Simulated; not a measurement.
# Ba2Zn2S2O2, a composed functional: a self-consistent calculation at fixed positions

Program: an electronic-structure code (development build), plane waves with its own PAW datasets. The cell is strained, with displaced atoms. It was generated, and needn't be a real material.

## Input

Lengths are in Å, energies in eV and positions fractional. Keys for the starting density, mixing and convergence are left out.

```yaml
crystal:
  lattice:
    - [4.026885, -0.007588, 0.009384]
    - [2.025751, -6.40151, -0.033294]
    - [-0.01449, -0.036156, -6.155329]
  atoms:
    - { symbol: Ba, position: [0.377552, 0.21019, 0.720722] }
    - { symbol: Ba, position: [0.568328, 0.799605, 0.237152] }
    - { symbol: Zn, position: [0.153985, 0.781223, 0.746682] }
    - { symbol: Zn, position: [0.886873, 0.186985, 0.270417] }
    - { symbol: S, position: [0.700007, 0.605738, 0.741787] }
    - { symbol: S, position: [0.317107, 0.383457, 0.254911] }
    - { symbol: O, position: [0.992849, 0.001015, 0.009248] }
    - { symbol: O, position: [0.971412, 0.996488, 0.49335] }
kpoints:
  mp_grid: { grid: [3, 2, 2], shift: [0, 0, 0] }
magnetization:
  spin_polarized: false
scf:
  occupations: { method: methfessel_paxton, width: 0.078 }
hamiltonian:
  pseudopotentials: { kind: paw }
  xc: { preset: r2scan0, exx: 0.257 }
basis:
  ecutwfc: 500
```

## Result

The hybrid ran on the mesh above. Its free energy and density were then corrected to a 5×3×3 mesh, by adding the change that an r2SCAN run showed between the two meshes.

- Free energy: -21535.9315 eV per cell, -2691.9914 eV per atom (its zero depends on the PAW datasets)
- Valence electrons: 68
- k-points at the start of the run: 8
- Spin: not polarised

Electrons near each atom are the smooth valence density's integral over a sphere (radii in Å: Ba 1.40, Zn 1.40, S 1.32, O 0.95). The spheres may overlap, only waves up to 11 Å⁻¹ are summed, and the values aren't ionic charges.

| Atom | Electrons |
|---|---|
| Ba 1 | 7.33 |
| Ba 2 | 7.35 |
| Zn 3 | 11.44 |
| Zn 4 | 11.88 |
| S 5 | 5.48 |
| S 6 | 5.43 |
| O 7 | 5.67 |
| O 8 | 5.74 |

Long-wave Fourier components of the smooth valence density, as the integral over the cell of the density times exp(-iG·r), in electrons:

| h k l | d, Å | Re | Im |
|---|---|---|---|
| 0 1 0 | 6.397 | 14.2 | 0.29 |
| 0 0 1 | 6.155 | -2.74 | -0.66 |
| 0 1 1 | 4.462 | -13.6 | -0.70 |
| 0 1 -1 | 4.410 | 12.9 | 5.13 |
| 1 1 0 | 3.845 | 17.4 | -0.25 |
| 1 0 0 | 3.837 | 12.0 | -1.67 |
| 1 0 -1 | 3.268 | -12.1 | 0.36 |
| 1 1 -1 | 3.263 | 5.79 | 0.04 |
| 1 1 1 | 3.260 | -6.96 | -1.88 |
| 1 0 1 | 3.244 | 10.9 | -1.68 |
| 0 2 0 | 3.199 | -10.0 | -2.24 |
| 0 0 2 | 3.078 | -19.8 | -0.28 |
| 1 2 0 | 2.934 | 13.7 | 1.34 |
| 1 -1 0 | 2.922 | 7.17 | 2.92 |

This state isn't known to be the ground state.
